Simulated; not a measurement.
# NiTi7O16, PBE +U: a self-consistent calculation at fixed positions

Program: an electronic-structure code (development build), plane waves with its own PAW datasets. The cell is a crystal's, with a point defect. It was generated, and needn't be a real material.

## Input

Lengths are in Å, energies in eV and positions fractional. Keys for the starting density, mixing and convergence are left out.

```yaml
crystal:
  lattice:
    - [4.63701334, 4.63701334, 0.0]
    - [-4.63701334, 4.63701334, 0.0]
    - [0.0, 0.0, 5.9817472]
  atoms:
    - { symbol: Ni, position: [0.0, 0.0, 0.0], spin: 2.0 }
    - { symbol: Ti, position: [0.0, 0.0, 0.5] }
    - { symbol: Ti, position: [0.5, 0.5, 0.0] }
    - { symbol: Ti, position: [0.5, 0.5, 0.5] }
    - { symbol: Ti, position: [0.5, 0.0, 0.25] }
    - { symbol: Ti, position: [0.5, 0.0, 0.75] }
    - { symbol: Ti, position: [0.0, 0.5, 0.25] }
    - { symbol: Ti, position: [0.0, 0.5, 0.75] }
    - { symbol: O, position: [0.304, 0.0, 0.0] }
    - { symbol: O, position: [0.304, 0.0, 0.5] }
    - { symbol: O, position: [0.804, 0.5, 0.0] }
    - { symbol: O, position: [0.804, 0.5, 0.5] }
    - { symbol: O, position: [0.696, 0.0, 0.0] }
    - { symbol: O, position: [0.696, 0.0, 0.5] }
    - { symbol: O, position: [0.196, 0.5, 0.0] }
    - { symbol: O, position: [0.196, 0.5, 0.5] }
    - { symbol: O, position: [0.5, 0.696, 0.25] }
    - { symbol: O, position: [0.5, 0.696, 0.75] }
    - { symbol: O, position: [0.0, 0.196, 0.25] }
    - { symbol: O, position: [0.0, 0.196, 0.75] }
    - { symbol: O, position: [0.5, 0.304, 0.25] }
    - { symbol: O, position: [0.5, 0.304, 0.75] }
    - { symbol: O, position: [0.0, 0.804, 0.25] }
    - { symbol: O, position: [0.0, 0.804, 0.75] }
kpoints:
  mp_grid: { grid: [3, 3, 3], shift: [0.5, 0.5, 0.5] }
magnetization:
  spin_polarized: true
scf:
  occupations: { method: fermi_dirac }
hamiltonian:
  pseudopotentials: { kind: paw }
  xc: pbe
  hubbard:
    projectors: all-electron-ortho-atomic
    sites: [{ species: Ni, l: d, u_eff: 5.04 }]
basis:
  ecutwfc: 420
total_charge: -2
```

## Result

- Free energy: -32421.2257 eV per cell, -1350.8844 eV per atom (its zero depends on the PAW datasets)
- Energy extrapolated to zero smearing: -32421.2214 eV per cell
- Valence electrons: 200
- k-points at the start of the run: 8
- Spin: collinear
- Total spin moment of the cell: about 1.9 μB

Electrons near each atom are the smooth valence density's integral over a sphere (radii in Å: Ni 1.38, Ti 1.40, O 0.95). The spheres may overlap, only waves up to 11 Å⁻¹ are summed, and the values aren't ionic charges. The spin moments are the program's own, from other spheres that don't overlap.

| Atom | Electrons | Spin moment, μB |
|---|---|---|
| Ni 1 | 18.18 | 1.59 |
| Ti 2 | 11.83 | 0.01 |
| Ti 3 | 11.84 | 0.00 |
| Ti 4 | 11.84 | 0.01 |
| Ti 5 | 11.85 | 0.02 |
| Ti 6 | 11.85 | 0.02 |
| Ti 7 | 11.85 | 0.03 |
| Ti 8 | 11.85 | 0.03 |
| O 9 | 5.73 | 0.02 |
| O 10 | 5.77 | 0.00 |
| O 11 | 5.76 | 0.00 |
| O 12 | 5.77 | 0.00 |
| O 13 | 5.73 | 0.02 |
| O 14 | 5.77 | 0.00 |
| O 15 | 5.76 | 0.00 |
| O 16 | 5.77 | 0.00 |
| O 17 | 5.77 | 0.00 |
| O 18 | 5.77 | 0.00 |
| O 19 | 5.74 | 0.03 |
| O 20 | 5.74 | 0.03 |
| O 21 | 5.77 | 0.00 |
| O 22 | 5.77 | 0.00 |
| O 23 | 5.74 | 0.03 |
| O 24 | 5.74 | 0.03 |

Eigenvalues of the Hubbard occupation matrices (spin up; spin down):

- Ni 1 3d: 0.97 0.98 0.99 0.99 0.99; 0.16 0.20 0.99 0.99 0.99

Long-wave Fourier components of the smooth valence density, as its integral over the cell times exp(-iG·r), in electrons:

| h k l | d, Å | Re | Im |
|---|---|---|---|
| 0 1 0 | 6.558 | 6.41 | 0.00 |
| 1 0 0 | 6.558 | 6.47 | 0.00 |
| 0 0 1 | 5.982 | 6.34 | 0.00 |
| 1 1 0 | 4.637 | 6.36 | 0.00 |
| 1 -1 0 | 4.637 | 6.36 | 0.00 |
| 0 1 1 | 4.419 | 6.43 | 0.00 |
| 0 1 -1 | 4.419 | 6.43 | 0.00 |
| 1 0 1 | 4.419 | 6.36 | 0.00 |
| 1 0 -1 | 4.419 | 6.36 | 0.00 |
| 1 1 1 | 3.665 | 6.36 | 0.00 |
| 1 1 -1 | 3.665 | 6.36 | 0.00 |
| 1 -1 1 | 3.665 | 6.36 | 0.00 |
| 1 -1 -1 | 3.665 | 6.36 | 0.00 |
| 0 2 0 | 3.279 | 75.4 | 0.00 |

This state isn't known to be the ground state.
